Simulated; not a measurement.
# Mn2O6Y2, LDA: a self-consistent calculation at fixed positions

Program: an electronic-structure code (development build), plane waves with its own PAW datasets. The cell is a known structure type with other elements put in, at an estimated volume. It was generated, and needn't be a real material.

## Input

Lengths are in Å, energies in eV and positions fractional. Keys for the starting density, mixing and convergence are left out.

```yaml
crystal:
  lattice:
    - [0.0, 4.00796244, 4.00796244]
    - [4.00796244, 0.0, 4.00796244]
    - [4.00796244, 4.00796244, 0.0]
  atoms:
    - { symbol: Mn, position: [0.0, 0.0, 0.0], spin: 4.0 }
    - { symbol: Mn, position: [0.5, 0.5, 0.5], spin: 4.0 }
    - { symbol: O, position: [0.75, 0.25, 0.25] }
    - { symbol: O, position: [0.25, 0.75, 0.75] }
    - { symbol: O, position: [0.25, 0.75, 0.25] }
    - { symbol: O, position: [0.75, 0.25, 0.75] }
    - { symbol: O, position: [0.25, 0.25, 0.75] }
    - { symbol: O, position: [0.75, 0.75, 0.25] }
    - { symbol: "Y", position: [0.25, 0.25, 0.25] }
    - { symbol: "Y", position: [0.75, 0.75, 0.75] }
kpoints:
  mp_grid: { grid: [4, 4, 4], shift: [0.0, 0.0, 0.0] }
magnetization:
  spin_polarized: true
scf:
  occupations: { method: fermi_dirac, width: 0.0188 }
hamiltonian:
  pseudopotentials: { kind: paw }
  xc: lda
basis:
  ecutwfc: 420
```

## Result

- Free energy: -18512.2238 eV per cell, -1851.2224 eV per atom (its zero depends on the PAW datasets)
- Energy extrapolated to zero smearing: -18512.2215 eV per cell
- Valence electrons: 88
- k-points at the start of the run: 8
- Spin: collinear
- Total spin moment of the cell: about 7.4 μB

Electrons near each atom are the smooth valence density's integral over a sphere (radii in Å: Mn 1.40, O 0.95, Y 1.40). The spheres may overlap, only waves up to 11 Å⁻¹ are summed, and the values aren't ionic charges. The spin moments are the program's own, from other spheres that don't overlap.

| Atom | Electrons | Spin moment, μB |
|---|---|---|
| Mn 1 | 15.06 | 3.06 |
| Mn 2 | 15.06 | 3.06 |
| O 3 | 5.60 | 0.05 |
| O 4 | 5.60 | 0.05 |
| O 5 | 5.60 | 0.05 |
| O 6 | 5.60 | 0.05 |
| O 7 | 5.60 | 0.05 |
| O 8 | 5.60 | 0.05 |
| Y 9 | 8.48 | 0.01 |
| Y 10 | 8.48 | 0.01 |

Long-wave Fourier components of the smooth valence density, as the integral over the cell of the density times exp(-iG·r), in electrons:

| h k l | d, Å | Re | Im |
|---|---|---|---|
| 0 1 1 | 4.008 | 20.6 | 0.00 |
| 1 0 1 | 4.008 | 20.6 | 0.00 |
| 1 1 0 | 4.008 | 20.6 | 0.00 |
| 0 1 -1 | 2.834 | 20.8 | 0.00 |
| 1 0 -1 | 2.834 | 20.8 | 0.00 |
| 1 1 2 | 2.834 | 20.8 | 0.00 |
| 1 2 1 | 2.834 | 20.8 | 0.00 |
| 1 -1 0 | 2.834 | 20.8 | 0.00 |
| 2 1 1 | 2.834 | 20.8 | 0.00 |
| 0 0 2 | 2.314 | -11.7 | 0.00 |
| 0 2 0 | 2.314 | -11.7 | 0.00 |
| 2 0 0 | 2.314 | -11.7 | 0.00 |
| 2 2 2 | 2.314 | -11.7 | 0.00 |
| 0 2 2 | 2.004 | 38.5 | 0.00 |

This state isn't known to be the ground state.
